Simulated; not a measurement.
# MgTl, r2SCAN: a self-consistent calculation at fixed positions

Program: an electronic-structure code (development build), plane waves with its own PAW datasets. The cell is strained, with displaced atoms. It was generated, and needn't be a real material.

## Input

Lengths are in Å, energies in eV and positions fractional. Keys for the starting density, mixing and convergence are left out.

```yaml
crystal:
  lattice:
    - [3.560538, 0.003956, 0.004561]
    - [0.003956, 3.556012, -0.004664]
    - [0.004561, -0.004664, 3.589436]
  atoms:
    - { symbol: Mg, position: [0.014155, 0.996431, 0.014279] }
    - { symbol: Tl, position: [0.518135, 0.538964, 0.468332] }
kpoints:
  mp_grid: { grid: [5, 5, 5], shift: [0.5, 0.5, 0.5] }
magnetization:
  spin_polarized: false
scf:
  occupations: { method: fermi_dirac }
  lower_state_search: "off"
hamiltonian:
  pseudopotentials: { kind: paw }
  xc: r2scan
basis:
  ecutwfc: 500
```

## Result

- Free energy: -13385.0395 eV per cell, -6692.5197 eV per atom (its zero depends on the PAW datasets)
- Energy extrapolated to zero smearing: -13385.0233 eV per cell
- Valence electrons: 23
- k-points at the start of the run: 63
- Spin: not polarised

Electrons near each atom are the smooth valence density's integral over a sphere (radii in Å: Mg 1.40, Tl 1.40). The spheres may overlap, only waves up to 11 Å⁻¹ are summed, and the values aren't ionic charges.

| Atom | Electrons |
|---|---|
| Mg 1 | 8.83 |
| Tl 2 | 11.42 |

Long-wave Fourier components of the smooth valence density, as its integral over the cell times exp(-iG·r), in electrons:

| h k l | d, Å | Re | Im |
|---|---|---|---|
| 0 0 1 | 3.589 | -0.52 | -2.33 |
| 1 0 0 | 3.561 | -0.59 | 0.26 |
| 0 1 0 | 3.556 | -0.37 | 2.17 |
| 1 0 1 | 2.531 | 11.9 | -0.69 |
| 0 1 -1 | 2.530 | 11.5 | -1.65 |
| 1 0 -1 | 2.525 | 11.8 | -1.69 |
| 0 1 1 | 2.523 | 12.0 | -0.69 |
| 1 1 0 | 2.519 | 11.6 | -2.37 |
| 1 -1 0 | 2.513 | 11.9 | -0.01 |
| 1 -1 1 | 2.062 | 1.97 | -2.47 |
| 1 1 -1 | 2.062 | 2.48 | 2.26 |
| 1 1 1 | 2.062 | 1.85 | -0.28 |
| 1 -1 -1 | 2.055 | 1.89 | 0.14 |
| 0 0 2 | 1.795 | 8.07 | 0.21 |

This state isn't known to be the ground state.
